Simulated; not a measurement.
# YCl5LiCs2, a composed functional: a self-consistent calculation at fixed positions

Program: an electronic-structure code (development build), plane waves with its own PAW datasets. The cell is a crystal's, with a point defect. It was generated, and needn't be a real material.

## Input

Lengths are in Å, energies in eV and positions fractional. Keys for the starting density, mixing and convergence are left out.

```yaml
crystal:
  lattice:
    - [-0.027393, 5.373195, 5.265796]
    - [5.225012, 0.043868, 5.194535]
    - [5.245228, 5.32215, 0.023652]
  atoms:
    - { symbol: "Y", position: [0.994566, 0.030035, 0.966639] }
    - { symbol: Cl, position: [0.720492, 0.267233, 0.229901] }
    - { symbol: Cl, position: [0.259935, 0.766009, 0.220325] }
    - { symbol: Cl, position: [0.22993, 0.769764, 0.782648] }
    - { symbol: Cl, position: [0.771958, 0.257701, 0.752122] }
    - { symbol: Cl, position: [0.229804, 0.272855, 0.735322] }
    - { symbol: Li, position: [0.507823, 0.499577, 0.493083] }
    - { symbol: Cs, position: [0.247189, 0.254085, 0.262995] }
    - { symbol: Cs, position: [0.765989, 0.748392, 0.748709] }
kpoints:
  mp_grid: { grid: [2, 2, 2], shift: [0, 0, 0] }
magnetization:
  spin_polarized: false
scf:
  occupations: { method: fermi_dirac }
hamiltonian:
  pseudopotentials: { kind: paw }
  xc:
    exchange: pbe
    correlation: pbe
    exx: { coeff: 0.241, omega: 0.177 }
basis:
  ecutwfc: 420
```

## Result

The hybrid ran on the mesh above. Its free energy and density were then corrected to a 3×3×3 mesh, by adding the change that a PBE run showed between the two meshes.

- Free energy: -20824.2139 eV per cell, -2313.8015 eV per atom (its zero depends on the PAW datasets)
- Valence electrons: 67
- k-points at the start of the run: 8
- Spin: not polarised

Electrons near each atom are the smooth valence density's integral over a sphere (radii in Å: Y 1.40, Cl 1.28, Li 1.40, Cs 1.40). The spheres may overlap, only waves up to 11 Å⁻¹ are summed, and the values aren't ionic charges.

| Atom | Electrons |
|---|---|
| Y 1 | 9.07 |
| Cl 2 | 6.27 |
| Cl 3 | 6.24 |
| Cl 4 | 6.34 |
| Cl 5 | 6.35 |
| Cl 6 | 6.30 |
| Li 7 | 2.33 |
| Cs 8 | 6.69 |
| Cs 9 | 6.69 |

Long-wave Fourier components of the smooth valence density, as its integral over the cell times exp(-iG·r), in electrons:

| h k l | d, Å | Re | Im |
|---|---|---|---|
| 1 0 0 | 6.136 | 7.94 | -5.65 |
| 1 1 1 | 6.093 | 10.6 | -5.67 |
| 0 0 1 | 6.057 | 8.12 | 7.49 |
| 0 1 0 | 6.026 | 5.42 | -7.44 |
| 1 0 1 | 5.325 | 3.57 | 5.66 |
| 0 1 1 | 5.249 | 4.44 | 2.43 |
| 1 1 0 | 5.218 | 15.0 | -2.21 |
| 2 1 1 | 3.761 | 12.3 | 1.57 |
| 1 -1 0 | 3.740 | 3.26 | 0.02 |
| 1 1 2 | 3.736 | 3.75 | 1.90 |
| 1 0 -1 | 3.717 | 12.1 | -5.03 |
| 0 1 -1 | 3.694 | 11.8 | -0.58 |
| 1 2 1 | 3.684 | 12.2 | -1.75 |
| 2 0 1 | 3.221 | 1.36 | -2.19 |

This state isn't known to be the ground state.
